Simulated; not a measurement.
# As16Pa8, a composed functional: a self-consistent calculation at fixed positions

Program: an electronic-structure code (development build), plane waves with its own PAW datasets. The cell is strained, with displaced atoms. It was generated, and needn't be a real material.

## Input

Lengths are in Å, energies in eV and positions fractional. Keys for the starting density, mixing and convergence are left out.

```yaml
crystal:
  lattice:
    - [7.889586, 0.029578, 0.068369]
    - [0.029578, 7.983125, -0.033729]
    - [4.014807, -0.019752, 8.0892]
  atoms:
    - { symbol: As, position: [0.326069, 0.249404, 0.334743] }
    - { symbol: As, position: [0.330807, 0.750194, 0.330866] }
    - { symbol: As, position: [0.829058, 0.248222, 0.332365] }
    - { symbol: As, position: [0.842168, 0.750981, 0.326554] }
    - { symbol: As, position: [0.413533, 0.999396, 0.669999] }
    - { symbol: As, position: [0.416327, 0.498816, 0.669878] }
    - { symbol: As, position: [0.915321, 0.006336, 0.668482] }
    - { symbol: As, position: [0.913179, 0.495516, 0.669084] }
    - { symbol: As, position: [0.003267, 0.999812, 0.997567] }
    - { symbol: As, position: [0.996143, 0.50008, 0.001362] }
    - { symbol: As, position: [0.501872, 0.005369, 0.002587] }
    - { symbol: As, position: [0.503712, 0.501086, 0.988689] }
    - { symbol: As, position: [0.242052, 0.249755, 0.002896] }
    - { symbol: As, position: [0.25352, 0.748524, 0.000621] }
    - { symbol: As, position: [0.757252, 0.25173, 0.99028] }
    - { symbol: As, position: [0.761333, 0.753003, 0.99629] }
    - { symbol: Pa, position: [0.127594, 0.251976, 0.737521] }
    - { symbol: Pa, position: [0.134244, 0.747146, 0.733128] }
    - { symbol: Pa, position: [0.628005, 0.244407, 0.731674] }
    - { symbol: Pa, position: [0.639749, 0.751465, 0.727647] }
    - { symbol: Pa, position: [0.113993, 0.004135, 0.261616] }
    - { symbol: Pa, position: [0.109015, 0.500421, 0.267039] }
    - { symbol: Pa, position: [0.625694, 0.998831, 0.260742] }
    - { symbol: Pa, position: [0.621856, 0.503857, 0.256953] }
kpoints:
  mp_grid: { grid: [3, 3, 3], shift: [0.0, 0.5, 0.5] }
magnetization:
  spin_polarized: false
scf:
  occupations: { method: fermi_dirac }
  lower_state_search: "off"
hamiltonian:
  pseudopotentials: { kind: paw }
  xc: { exchange: r2scan, correlation: pbe }
basis:
  ecutwfc: 500
```

## Result

- Free energy: -187091.0471 eV per cell, -7795.4603 eV per atom (its zero depends on the PAW datasets)
- Energy extrapolated to zero smearing: -187090.8207 eV per cell
- Valence electrons: 344
- k-points at the start of the run: 14
- Spin: not polarised

Electrons near each atom are the smooth valence density's integral over a sphere (radii in Å: As 1.40, Pa 1.40). The spheres may overlap, only waves up to 11 Å⁻¹ are summed, and the values aren't ionic charges.

| Atom | Electrons |
|---|---|
| As 1 | 14.31 |
| As 2 | 14.33 |
| As 3 | 14.40 |
| As 4 | 14.42 |
| As 5 | 14.37 |
| As 6 | 14.36 |
| As 7 | 14.38 |
| As 8 | 14.38 |
| As 9 | 14.32 |
| As 10 | 14.34 |
| As 11 | 14.26 |
| As 12 | 14.25 |
| As 13 | 14.29 |
| As 14 | 14.25 |
| As 15 | 14.31 |
| As 16 | 14.31 |
| Pa 17 | 9.75 |
| Pa 18 | 9.70 |
| Pa 19 | 9.73 |
| Pa 20 | 9.69 |
| Pa 21 | 9.73 |
| Pa 22 | 9.71 |
| Pa 23 | 9.71 |
| Pa 24 | 9.70 |

Long-wave Fourier components of the smooth valence density, as its integral over the cell times exp(-iG·r), in electrons:

| h k l | d, Å | Re | Im |
|---|---|---|---|
| 0 0 1 | 8.054 | 49.5 | 1.68 |
| 0 1 0 | 7.983 | 0.46 | -1.28 |
| 1 0 1 | 7.134 | 0.69 | -1.63 |
| 1 0 0 | 7.036 | 4.39 | 1.41 |
| 0 1 -1 | 5.694 | -1.74 | 1.38 |
| 0 1 1 | 5.645 | 1.58 | -0.64 |
| 1 1 1 | 5.327 | 0.31 | 1.05 |
| 1 -1 1 | 5.311 | -0.03 | -0.63 |
| 1 1 0 | 5.306 | 0.12 | -0.82 |
| 1 -1 0 | 5.251 | -0.49 | 0.23 |
| 1 0 2 | 4.475 | 0.08 | -0.06 |
| 1 0 -1 | 4.403 | 2.19 | 3.01 |
| 0 0 2 | 4.027 | -11.7 | 0.94 |
| 0 2 0 | 3.991 | -0.08 | -1.77 |

This state isn't known to be the ground state.
